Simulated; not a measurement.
# Na2C4Ag2N4, a composed functional +U: a self-consistent calculation at fixed positions

Program: an electronic-structure code (development build), plane waves with its own PAW datasets. The cell matches entry 2020359 of the Crystallography Open Database, at 1.009 times its volume per atom.

## Input

Lengths are in Å, energies in eV and positions fractional. Keys for the starting density, mixing and convergence are left out.

```yaml
crystal:
  lattice:
    - [0.0, 3.720875, 0.0]
    - [3.295633, -1.860438, 0.0]
    - [0.622309, 0.0, -17.385715]
  atoms:
    - { symbol: Na, position: [0.9611, 0.0, 0.25] }
    - { symbol: Na, position: [0.0389, 0.0, 0.75] }
    - { symbol: C, position: [0.8008, 0.3862, 0.8911] }
    - { symbol: C, position: [0.4146, 0.6138, 0.6089] }
    - { symbol: C, position: [0.1992, 0.6138, 0.1089] }
    - { symbol: C, position: [0.5854, 0.3862, 0.3911] }
    - { symbol: Ag, position: [0.5, 0.5, 0.5] }
    - { symbol: Ag, position: [0.0, 0.5, 0.0] }
    - { symbol: "N", position: [0.693, 0.3216, 0.8282] }
    - { symbol: "N", position: [0.3714, 0.6784, 0.6718] }
    - { symbol: "N", position: [0.307, 0.6784, 0.1718] }
    - { symbol: "N", position: [0.6286, 0.3216, 0.3282] }
kpoints:
  mp_grid: { grid: [6, 6, 1], shift: [0.0, 0.0, 0.0] }
magnetization:
  spin_polarized: false
scf:
  occupations: { method: methfessel_paxton, width: 0.0107 }
  lower_state_search: "off"
hamiltonian:
  pseudopotentials: { kind: paw }
  xc: { exchange: r2scan, correlation: pbesol }
  hubbard:
    projectors: all-electron-ortho-atomic
    sites: [{ species: Ag, l: d, u_eff: 3.74 }]
basis:
  ecutwfc: 500
```

## Result

- Free energy: -20758.7621 eV per cell, -1729.8968 eV per atom (its zero depends on the PAW datasets)
- Energy extrapolated to zero smearing: -20758.7621 eV per cell
- Valence electrons: 92
- k-points at the start of the run: 13
- Spin: not polarised

Electrons near each atom are the smooth valence density's integral over a sphere (radii in Å: Na 1.40, C 1.06, Ag 1.40, N 1.02). The spheres may overlap, only waves up to 11 Å⁻¹ are summed, and the values aren't ionic charges.

| Atom | Electrons |
|---|---|
| Na 1 | 8.23 |
| Na 2 | 8.23 |
| C 3 | 4.65 |
| C 4 | 4.65 |
| C 5 | 4.65 |
| C 6 | 4.65 |
| Ag 7 | 18.31 |
| Ag 8 | 18.31 |
| N 9 | 5.37 |
| N 10 | 5.37 |
| N 11 | 5.37 |
| N 12 | 5.37 |

Eigenvalues of the Hubbard occupation matrices (for one spin):

- Ag 7 4d: 0.93 0.98 0.98 1.00 1.00
- Ag 8 4d: 0.93 0.98 0.98 1.00 1.00

Long-wave Fourier components of the smooth valence density, as its integral over the cell times exp(-iG·r), in electrons:

| h k l | d, Å | Re | Im |
|---|---|---|---|
| 0 0 2 | 8.693 | 11.2 | 0.00 |
| 0 0 4 | 4.346 | 28.4 | 0.00 |
| 0 1 0 | 3.293 | -27.0 | 0.00 |
| 1 -1 0 | 3.240 | 3.05 | 0.00 |
| 1 0 0 | 3.240 | 3.05 | 0.00 |
| 1 0 1 | 3.195 | 32.6 | 0.00 |
| 1 -1 -1 | 3.195 | -32.6 | 0.00 |
| 1 -1 1 | 3.175 | -31.2 | 0.00 |
| 1 0 -1 | 3.175 | 31.2 | 0.00 |
| 0 1 2 | 3.117 | -21.1 | 0.00 |
| 1 -1 -2 | 3.053 | -25.6 | 0.00 |
| 1 0 2 | 3.053 | -25.6 | 0.00 |
| 0 1 -2 | 3.044 | -53.3 | 0.00 |
| 1 -1 2 | 3.018 | 6.49 | 0.00 |

This state isn't known to be the ground state.
